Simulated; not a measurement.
# MoPt3, r2SCAN: a self-consistent calculation at fixed positions

Program: an electronic-structure code (development build), plane waves with its own PAW datasets. The cell is a known structure type with other elements put in, then strained and with its atoms displaced. It was generated, and needn't be a real material.

## Input

Lengths are in Å, energies in eV and positions fractional. Keys for the starting density, mixing and convergence are left out.

```yaml
crystal:
  lattice:
    - [3.777177, -0.021411, 0.008221]
    - [-0.021411, 3.711916, -0.037372]
    - [0.007882, -0.035831, 3.70316]
  atoms:
    - { symbol: Mo, position: [0.941613, 0.006471, 0.97081] }
    - { symbol: Pt, position: [0.495766, 0.458059, 0.967082] }
    - { symbol: Pt, position: [0.00674, 0.51976, 0.545654] }
    - { symbol: Pt, position: [0.507371, 0.978451, 0.432947] }
kpoints:
  mp_grid: { grid: [5, 5, 5], shift: [0.5, 0.5, 0.5] }
magnetization:
  spin_polarized: false
scf:
  occupations: { method: fermi_dirac }
  lower_state_search: "off"
hamiltonian:
  pseudopotentials: { kind: paw }
  xc: r2scan
basis:
  ecutwfc: 500
```

## Result

- Free energy: -42575.1614 eV per cell, -10643.7904 eV per atom (its zero depends on the PAW datasets)
- Energy extrapolated to zero smearing: -42575.0908 eV per cell
- Valence electrons: 68
- k-points at the start of the run: 63
- Spin: not polarised

Electrons near each atom are the smooth valence density's integral over a sphere (radii in Å: Mo 1.40, Pt 1.40). The spheres may overlap, only waves up to 11 Å⁻¹ are summed, and the values aren't ionic charges.

| Atom | Electrons |
|---|---|
| Mo 1 | 13.50 |
| Pt 2 | 17.87 |
| Pt 3 | 17.81 |
| Pt 4 | 17.78 |

Long-wave Fourier components of the smooth valence density, as its integral over the cell times exp(-iG·r), in electrons:

| h k l | d, Å | Re | Im |
|---|---|---|---|
| 1 0 0 | 3.777 | -4.11 | 3.13 |
| 0 1 0 | 3.711 | -3.05 | -0.41 |
| 0 0 1 | 3.703 | -2.25 | 2.72 |
| 1 -1 0 | 2.662 | -3.52 | 1.38 |
| 1 0 1 | 2.650 | -3.76 | 7.96 |
| 0 1 -1 | 2.647 | -2.77 | 2.22 |
| 1 0 -1 | 2.639 | -3.56 | -3.71 |
| 1 1 0 | 2.632 | -3.44 | 5.63 |
| 0 1 1 | 2.596 | -1.24 | -12.1 |
| 1 -1 1 | 2.179 | 25.9 | 2.83 |
| 1 1 -1 | 2.157 | 26.1 | -0.18 |
| 1 -1 -1 | 2.144 | 23.8 | -3.46 |
| 1 1 1 | 2.134 | 23.1 | 6.12 |
| 2 0 0 | 1.889 | 20.0 | 1.87 |

This state isn't known to be the ground state.
